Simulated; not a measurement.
# LaBi2, a composed functional: a self-consistent calculation at fixed positions

Program: an electronic-structure code (development build), plane waves with its own PAW datasets. The cell is a known structure type with other elements put in, then strained and with its atoms displaced. It was generated, and needn't be a real material.

## Input

Lengths are in Å, energies in eV and positions fractional. Keys for the starting density, mixing and convergence are left out.

```yaml
crystal:
  lattice:
    - [2.683305, 4.592026, 0.067092]
    - [-2.589687, 4.537976, -0.02131]
    - [0.064902, 0.019406, 3.89077]
  atoms:
    - { symbol: La, position: [0.99456, 0.040482, 0.036293] }
    - { symbol: Bi, position: [0.371837, 0.230437, 0.525634] }
    - { symbol: Bi, position: [0.579049, 0.718306, 0.454139] }
kpoints:
  mp_grid: { grid: [2, 2, 3], shift: [0, 0, 0] }
magnetization:
  spin_polarized: false
scf:
  occupations: { method: fermi_dirac, width: 0.0342 }
hamiltonian:
  pseudopotentials: { kind: paw }
  xc: { preset: r2scan0, exx: 0.181 }
basis:
  ecutwfc: 500
```

## Result

The hybrid ran on the mesh above. Its free energy and density were then corrected to a 4×4×5 mesh, by adding the change that an r2SCAN run showed between the two meshes.

- Free energy: -31082.1444 eV per cell, -10360.7148 eV per atom (its zero depends on the PAW datasets)
- Valence electrons: 41
- k-points at the start of the run: 8
- Spin: not polarised

Electrons near each atom are the smooth valence density's integral over a sphere (radii in Å: La 1.40, Bi 1.40). The spheres may overlap, only waves up to 11 Å⁻¹ are summed, and the values aren't ionic charges.

| Atom | Electrons |
|---|---|
| La 1 | 8.17 |
| Bi 2 | 13.26 |
| Bi 3 | 13.24 |

Long-wave Fourier components of the smooth valence density, as its integral over the cell times exp(-iG·r), in electrons:

| h k l | d, Å | Re | Im |
|---|---|---|---|
| 1 0 0 | 4.604 | -10.9 | -2.55 |
| 1 1 0 | 4.564 | -5.63 | -5.49 |
| 0 1 0 | 4.524 | 5.52 | -1.87 |
| 0 0 1 | 3.889 | -14.0 | -2.54 |
| 1 0 1 | 3.022 | 18.0 | 2.34 |
| 0 1 -1 | 2.985 | 0.99 | -0.38 |
| 1 1 1 | 2.974 | 8.96 | 0.48 |
| 1 1 -1 | 2.946 | 14.9 | 2.90 |
| 1 0 -1 | 2.923 | 13.3 | 1.83 |
| 0 1 1 | 2.915 | 7.19 | -0.87 |
| 2 1 0 | 2.659 | 14.6 | 5.30 |
| 1 -1 0 | 2.635 | 11.6 | 0.81 |
| 1 2 0 | 2.612 | 12.8 | 3.80 |
| 2 0 0 | 2.302 | 4.93 | 1.02 |

This state isn't known to be the ground state.
